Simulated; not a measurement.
# Cl2H2Ca2, PBE: a self-consistent calculation at fixed positions

Program: an electronic-structure code (development build), plane waves with its own PAW datasets. The cell is strained, with displaced atoms. It was generated, and needn't be a real material.

## Input

Lengths are in Å, energies in eV and positions fractional. Keys for the starting density, mixing and convergence are left out.

```yaml
crystal:
  lattice:
    - [3.883941, 0.029116, 0.038458]
    - [0.029116, 3.860529, 0.065596]
    - [0.068402, 0.11667, 6.745054]
  atoms:
    - { symbol: Cl, position: [0.244551, 0.285118, 0.663672] }
    - { symbol: Cl, position: [0.718618, 0.751792, 0.338931] }
    - { symbol: H, position: [0.775639, 0.250246, 0.999233] }
    - { symbol: H, position: [0.237834, 0.73359, 0.003646] }
    - { symbol: Ca, position: [0.250343, 0.195717, 0.183884] }
    - { symbol: Ca, position: [0.754136, 0.742201, 0.809572] }
kpoints:
  mp_grid: { grid: [5, 5, 3], shift: [0.5, 0.0, 0.5] }
magnetization:
  spin_polarized: false
scf:
  occupations: { method: fermi_dirac }
  lower_state_search: "off"
hamiltonian:
  pseudopotentials: { kind: paw }
  xc: pbe
basis:
  ecutwfc: 420
```

## Result

- Free energy: -5833.3196 eV per cell, -972.2199 eV per atom (its zero depends on the PAW datasets)
- Energy extrapolated to zero smearing: -5833.3196 eV per cell
- Valence electrons: 36
- k-points at the start of the run: 38
- Spin: not polarised

Electrons near each atom are the smooth valence density's integral over a sphere (radii in Å: Cl 1.28, H 0.66, Ca 1.40). The spheres may overlap, only waves up to 11 Å⁻¹ are summed, and the values aren't ionic charges.

| Atom | Electrons |
|---|---|
| Cl 1 | 6.26 |
| Cl 2 | 6.26 |
| H 3 | 0.68 |
| H 4 | 0.68 |
| Ca 5 | 8.44 |
| Ca 6 | 8.42 |

Long-wave Fourier components of the smooth valence density, as its integral over the cell times exp(-iG·r), in electrons:

| h k l | d, Å | Re | Im |
|---|---|---|---|
| 0 0 1 | 6.741 | 2.19 | 0.16 |
| 1 0 0 | 3.883 | -0.39 | -0.10 |
| 0 1 0 | 3.858 | 0.85 | 0.49 |
| 0 1 1 | 3.399 | -2.93 | -3.24 |
| 1 0 1 | 3.394 | -3.75 | 0.73 |
| 0 0 2 | 3.371 | -10.6 | -0.33 |
| 1 0 -1 | 3.337 | 4.99 | -1.23 |
| 0 1 -1 | 3.301 | 5.07 | 2.75 |
| 1 1 0 | 2.757 | -14.7 | -1.84 |
| 1 -1 0 | 2.717 | 14.3 | -0.58 |
| 1 1 1 | 2.587 | -1.65 | -1.05 |
| 0 1 2 | 2.582 | -12.3 | -1.22 |
| 1 0 2 | 2.571 | -11.5 | -0.67 |
| 1 -1 -1 | 2.529 | 0.76 | -1.62 |

This state isn't known to be the ground state.
